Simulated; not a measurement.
# TbRhIn5, PBE: a self-consistent calculation at fixed positions

Program: an electronic-structure code (development build), plane waves with its own PAW datasets. The cell is strained, with displaced atoms. It was generated, and needn't be a real material.

## Input

Lengths are in Å, energies in eV and positions fractional. Keys for the starting density, mixing and convergence are left out.

```yaml
crystal:
  lattice:
    - [4.478631, 0.064612, -0.017527]
    - [0.064612, 4.643999, -0.024921]
    - [-0.028336, -0.040291, 7.755726]
  atoms:
    - { symbol: Tb, position: [0.019045, 0.007878, 0.987252] }
    - { symbol: Rh, position: [0.990958, 0.006318, 0.487118] }
    - { symbol: In, position: [0.54273, 0.476182, 0.026128] }
    - { symbol: In, position: [0.006003, 0.476659, 0.294928] }
    - { symbol: In, position: [0.549704, 0.009557, 0.321272] }
    - { symbol: In, position: [0.010413, 0.520411, 0.699359] }
    - { symbol: In, position: [0.504938, 0.991899, 0.696003] }
kpoints:
  mp_grid: { grid: [4, 4, 3], shift: [0.5, 0.0, 0.5] }
magnetization:
  spin_polarized: true
scf:
  occupations: { method: fermi_dirac }
hamiltonian:
  pseudopotentials: { kind: paw }
  xc: pbe
basis:
  ecutwfc: 420
```

## Result

- Free energy: -44337.9698 eV per cell, -6333.9957 eV per atom (its zero depends on the PAW datasets)
- Energy extrapolated to zero smearing: -44337.8505 eV per cell
- Valence electrons: 101
- k-points at the start of the run: 24
- Spin: collinear
- Total spin moment of the cell: about 5.7 μB

Electrons near each atom are the smooth valence density's integral over a sphere (radii in Å: Tb 1.40, Rh 1.40, In 1.40). The spheres may overlap, only waves up to 11 Å⁻¹ are summed, and the values aren't ionic charges. The spin moments are the program's own, from other spheres that don't overlap.

| Atom | Electrons | Spin moment, μB |
|---|---|---|
| Tb 1 | 16.81 | 5.78 |
| Rh 2 | 16.46 | -0.02 |
| In 3 | 11.53 | -0.02 |
| In 4 | 11.55 | -0.01 |
| In 5 | 11.69 | -0.01 |
| In 6 | 11.49 | -0.01 |
| In 7 | 11.55 | -0.01 |

Long-wave Fourier components of the smooth valence density, as the integral over the cell of the density times exp(-iG·r), in electrons:

| h k l | d, Å | Re | Im |
|---|---|---|---|
| 0 0 1 | 7.755 | -2.86 | -1.45 |
| 0 1 0 | 4.642 | 19.1 | -3.08 |
| 1 0 0 | 4.477 | 19.2 | 3.99 |
| 0 1 -1 | 4.002 | -6.36 | -3.50 |
| 0 1 1 | 3.965 | -13.5 | 0.58 |
| 1 0 -1 | 3.890 | -9.72 | -1.60 |
| 0 0 2 | 3.878 | 6.98 | 2.21 |
| 1 0 1 | 3.865 | -3.52 | -0.40 |
| 1 1 0 | 3.269 | -0.11 | 0.66 |
| 1 -1 0 | 3.178 | -0.97 | 0.65 |
| 1 1 -1 | 3.026 | 17.6 | -2.60 |
| 1 1 1 | 2.999 | 18.4 | -6.19 |
| 0 1 -2 | 2.991 | 15.0 | -9.53 |
| 0 1 2 | 2.961 | 17.9 | 5.61 |

This state isn't known to be the ground state. An open f shell has many self-consistent states, and a run often ends in a higher one.
